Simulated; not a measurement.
# HoClO4Bi2Sr2F12Cr2, r2SCAN +U: a self-consistent calculation at fixed positions

Program: an electronic-structure code (development build), plane waves with its own PAW datasets. The cell is a stack of two films. It was generated, and needn't be a real material.

## Input

Lengths are in Å, energies in eV and positions fractional. Keys for the starting density, mixing and convergence are left out.

```yaml
crystal:
  lattice:
    - [4.298358, 0.003401, 0.009006]
    - [-0.33794, 4.288758, 0.032641]
    - [0.039826, 0.148363, 18.984632]
  atoms:
    - { symbol: Ho, position: [0.946332, 0.414313, 0.07807], spin: 4.0 }
    - { symbol: Cl, position: [0.867768, 0.367135, 0.271144] }
    - { symbol: O, position: [0.365388, 0.443467, 0.029518] }
    - { symbol: O, position: [0.921986, 0.942512, 0.027048] }
    - { symbol: O, position: [0.357666, 0.410101, 0.145485] }
    - { symbol: O, position: [0.897698, 0.904153, 0.145252] }
    - { symbol: Bi, position: [0.376309, 0.909111, 0.357921] }
    - { symbol: Bi, position: [0.362955, 0.885948, 0.188856] }
    - { symbol: Sr, position: [0.001264, 0.981186, 0.610386] }
    - { symbol: Sr, position: [0.880519, 0.831723, 0.889941] }
    - { symbol: F, position: [0.837097, 0.832811, 0.417867] }
    - { symbol: F, position: [0.721355, 0.615143, 0.717327] }
    - { symbol: F, position: [0.465249, 0.849547, 0.521062] }
    - { symbol: F, position: [0.27618, 0.661058, 0.829306] }
    - { symbol: F, position: [0.843361, 0.424394, 0.543022] }
    - { symbol: F, position: [0.64809, 0.253548, 0.834647] }
    - { symbol: F, position: [0.281335, 0.352333, 0.487858] }
    - { symbol: F, position: [0.12273, 0.1451, 0.786192] }
    - { symbol: F, position: [0.216195, 0.557442, 0.672502] }
    - { symbol: F, position: [0.988559, 0.377798, 0.961301] }
    - { symbol: F, position: [0.578934, 0.135659, 0.668525] }
    - { symbol: F, position: [0.439895, 0.022714, 0.973971] }
    - { symbol: Cr, position: [0.607087, 0.551236, 0.468676], spin: 3.0 }
    - { symbol: Cr, position: [0.428636, 0.404536, 0.745096], spin: 3.0 }
kpoints:
  mp_grid: { grid: [4, 4, 1], shift: [0.5, 0.0, 0.5] }
magnetization:
  spin_polarized: true
scf:
  occupations: { method: gaussian, width: 0.0148 }
hamiltonian:
  pseudopotentials: { kind: paw }
  xc: r2scan
  hubbard:
    projectors: all-electron-ortho-atomic
    sites:
      - { species: Cr, l: d, u_eff: 4.7 }
      - { species: Ho, l: f, u_eff: 5.97 }
basis:
  ecutwfc: 500
```

## Result

- Free energy: -63107.0605 eV per cell, -2629.4609 eV per atom (its zero depends on the PAW datasets)
- Energy extrapolated to zero smearing: -63107.0601 eV per cell
- Valence electrons: 214
- k-points at the start of the run: 8
- Spin: collinear

Electrons near each atom are the smooth valence density's integral over a sphere (radii in Å: Ho 1.40, Cl 1.28, O 0.95, Bi 1.40, Sr 1.40, F 0.96, Cr 1.40). The spheres may overlap, only waves up to 11 Å⁻¹ are summed, and the values aren't ionic charges. The spin moments are the program's own, from other spheres that don't overlap.

| Atom | Electrons | Spin moment, μB |
|---|---|---|
| Ho 1 | 19.04 | 3.92 |
| Cl 2 | 6.17 | -0.01 |
| O 3 | 5.37 | -1.23 |
| O 4 | 5.34 | -1.27 |
| O 5 | 5.67 | -0.16 |
| O 6 | 5.63 | -0.19 |
| Bi 7 | 12.63 | 0.00 |
| Bi 8 | 12.65 | -0.01 |
| Sr 9 | 8.00 | 0.00 |
| Sr 10 | 8.05 | 0.00 |
| F 11 | 6.82 | 0.04 |
| F 12 | 6.93 | -0.01 |
| F 13 | 6.80 | 0.01 |
| F 14 | 6.74 | -0.06 |
| F 15 | 6.80 | 0.02 |
| F 16 | 6.72 | -0.09 |
| F 17 | 6.91 | 0.05 |
| F 18 | 6.74 | -0.14 |
| F 19 | 6.82 | 0.00 |
| F 20 | 6.71 | -0.21 |
| F 21 | 6.78 | -0.01 |
| F 22 | 6.54 | -0.51 |
| Cr 23 | 15.46 | 2.11 |
| Cr 24 | 15.30 | 1.86 |

Long-wave Fourier components of the smooth valence density, as its integral over the cell times exp(-iG·r), in electrons:

| h k l | d, Å | Re | Im |
|---|---|---|---|
| 0 0 1 | 18.983 | 6.13 | 10.0 |
| 0 0 2 | 9.491 | 10.5 | -14.3 |
| 0 0 3 | 6.328 | -12.9 | -33.5 |
| 0 0 4 | 4.746 | 10.8 | 3.78 |
| 0 1 0 | 4.289 | -17.9 | -2.77 |
| 1 0 0 | 4.285 | -6.71 | -3.54 |
| 0 1 1 | 4.197 | 12.1 | -28.0 |
| 1 0 1 | 4.185 | 25.4 | -10.1 |
| 1 0 -1 | 4.175 | 27.9 | 1.40 |
| 0 1 -1 | 4.169 | -14.0 | -3.02 |
| 0 1 2 | 3.931 | -19.7 | 13.9 |
| 1 0 2 | 3.914 | 13.5 | 1.83 |
| 1 0 -2 | 3.898 | 16.1 | 29.8 |
| 0 1 -2 | 3.885 | 3.35 | -11.9 |

This state isn't known to be the ground state. An open f shell has many self-consistent states, and a run often ends in a higher one.
